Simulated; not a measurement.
# Ti8O24Sr8, PBEsol +U: a self-consistent calculation at fixed positions

Program: an electronic-structure code (development build), plane waves with its own PAW datasets. The cell is a crystal's, with a point defect. It was generated, and needn't be a real material.

## Input

Lengths are in Å, energies in eV and positions fractional. Keys for the starting density, mixing and convergence are left out.

```yaml
crystal:
  lattice:
    - [7.75722629, 0.0, 0.0]
    - [0.0, 7.75722629, 0.0]
    - [0.0, 0.0, 7.75722629]
  atoms:
    - { symbol: Ti, position: [0.0, 0.0, 0.0], spin: 1.0 }
    - { symbol: Ti, position: [0.0, 0.0, 0.5] }
    - { symbol: Ti, position: [0.0, 0.5, 0.0] }
    - { symbol: Ti, position: [0.0, 0.5, 0.5] }
    - { symbol: Ti, position: [0.5, 0.0, 0.0] }
    - { symbol: Ti, position: [0.5, 0.0, 0.5] }
    - { symbol: Ti, position: [0.5, 0.5, 0.0] }
    - { symbol: Ti, position: [0.5, 0.5, 0.5] }
    - { symbol: O, position: [0.265393706, 0.0, 0.0] }
    - { symbol: O, position: [0.25, 0.0, 0.5] }
    - { symbol: O, position: [0.25, 0.5, 0.0] }
    - { symbol: O, position: [0.25, 0.5, 0.5] }
    - { symbol: O, position: [0.734606294, 0.0, 0.0] }
    - { symbol: O, position: [0.75, 0.0, 0.5] }
    - { symbol: O, position: [0.75, 0.5, 0.0] }
    - { symbol: O, position: [0.75, 0.5, 0.5] }
    - { symbol: O, position: [0.0, 0.265393706, 0.0] }
    - { symbol: O, position: [0.0, 0.25, 0.5] }
    - { symbol: O, position: [0.0, 0.734606294, 0.0] }
    - { symbol: O, position: [0.0, 0.75, 0.5] }
    - { symbol: O, position: [0.5, 0.25, 0.0] }
    - { symbol: O, position: [0.5, 0.25, 0.5] }
    - { symbol: O, position: [0.5, 0.75, 0.0] }
    - { symbol: O, position: [0.5, 0.75, 0.5] }
    - { symbol: O, position: [0.0, 0.0, 0.265393706] }
    - { symbol: O, position: [0.0, 0.0, 0.734606294] }
    - { symbol: O, position: [0.0, 0.5, 0.25] }
    - { symbol: O, position: [0.0, 0.5, 0.75] }
    - { symbol: O, position: [0.5, 0.0, 0.25] }
    - { symbol: O, position: [0.5, 0.0, 0.75] }
    - { symbol: O, position: [0.5, 0.5, 0.25] }
    - { symbol: O, position: [0.5, 0.5, 0.75] }
    - { symbol: Sr, position: [0.25, 0.25, 0.25] }
    - { symbol: Sr, position: [0.25, 0.25, 0.75] }
    - { symbol: Sr, position: [0.25, 0.75, 0.25] }
    - { symbol: Sr, position: [0.25, 0.75, 0.75] }
    - { symbol: Sr, position: [0.75, 0.25, 0.25] }
    - { symbol: Sr, position: [0.75, 0.25, 0.75] }
    - { symbol: Sr, position: [0.75, 0.75, 0.25] }
    - { symbol: Sr, position: [0.75, 0.75, 0.75] }
kpoints:
  mp_grid: { grid: [3, 3, 3], shift: [0.5, 0.5, 0.5] }
magnetization:
  spin_polarized: true
scf:
  occupations: { method: fermi_dirac }
hamiltonian:
  pseudopotentials: { kind: paw }
  xc: pbesol
  hubbard:
    projectors: all-electron-ortho-atomic
    sites: [{ species: Ti, l: d, u_eff: 5.92 }]
basis:
  ecutwfc: 420
total_charge: -1
```

## Result

- Free energy: -61203.5242 eV per cell, -1530.0881 eV per atom (its zero depends on the PAW datasets)
- Energy extrapolated to zero smearing: -61203.5242 eV per cell
- Valence electrons: 321
- k-points at the start of the run: 14 (the crystal's symmetry wasn't imposed)
- Spin: collinear

Electrons near each atom are the smooth valence density's integral over a sphere (radii in Å: Ti 1.40, O 0.95, Sr 1.40). The spheres may overlap, only waves up to 11 Å⁻¹ are summed, and the values aren't ionic charges. The spin moments are the program's own, from other spheres that don't overlap.

| Atom | Electrons | Spin moment, μB |
|---|---|---|
| Ti 1 | 11.38 | 0.71 |
| Ti 2 | 12.61 | 0.01 |
| Ti 3 | 12.61 | 0.01 |
| Ti 4 | 12.11 | 0.00 |
| Ti 5 | 12.61 | 0.01 |
| Ti 6 | 12.11 | 0.00 |
| Ti 7 | 12.11 | 0.00 |
| Ti 8 | 12.11 | 0.00 |
| O 9 | 5.80 | -0.01 |
| O 10 | 5.78 | 0.00 |
| O 11 | 5.78 | 0.00 |
| O 12 | 5.78 | 0.00 |
| O 13 | 5.80 | -0.01 |
| O 14 | 5.78 | 0.00 |
| O 15 | 5.78 | 0.00 |
| O 16 | 5.78 | 0.00 |
| O 17 | 5.79 | 0.00 |
| O 18 | 5.78 | 0.00 |
| O 19 | 5.79 | 0.00 |
| O 20 | 5.78 | 0.00 |
| O 21 | 5.78 | 0.00 |
| O 22 | 5.78 | 0.00 |
| O 23 | 5.78 | 0.00 |
| O 24 | 5.78 | 0.00 |
| O 25 | 5.80 | -0.01 |
| O 26 | 5.80 | -0.01 |
| O 27 | 5.78 | 0.00 |
| O 28 | 5.78 | 0.00 |
| O 29 | 5.78 | 0.00 |
| O 30 | 5.78 | 0.00 |
| O 31 | 5.78 | 0.00 |
| O 32 | 5.78 | 0.00 |
| Sr 33 | 8.10 | 0.00 |
| Sr 34 | 8.10 | 0.00 |
| Sr 35 | 8.10 | 0.00 |
| Sr 36 | 8.10 | 0.00 |
| Sr 37 | 8.10 | 0.00 |
| Sr 38 | 8.10 | 0.00 |
| Sr 39 | 8.10 | 0.00 |
| Sr 40 | 8.10 | 0.00 |

Long-wave Fourier components of the smooth valence density, as its integral over the cell times exp(-iG·r), in electrons:

| h k l | d, Å | Re | Im |
|---|---|---|---|
| 0 0 1 | 7.757 | -1.02 | 0.00 |
| 0 1 0 | 7.757 | -1.05 | 0.00 |
| 1 0 0 | 7.757 | -1.02 | 0.00 |
| 0 1 1 | 5.485 | -2.16 | 0.00 |
| 0 1 -1 | 5.485 | -2.16 | 0.00 |
| 1 0 1 | 5.485 | -2.16 | 0.00 |
| 1 0 -1 | 5.485 | -2.12 | 0.00 |
| 1 1 0 | 5.485 | -2.16 | 0.00 |
| 1 -1 0 | 5.485 | -2.16 | 0.00 |
| 1 1 1 | 4.479 | -3.11 | 0.00 |
| 1 1 -1 | 4.479 | -3.08 | 0.00 |
| 1 -1 1 | 4.479 | -3.11 | 0.00 |
| 1 -1 -1 | 4.479 | -3.08 | 0.00 |
| 0 0 2 | 3.879 | 60.6 | 0.00 |

This state isn't known to be the ground state.
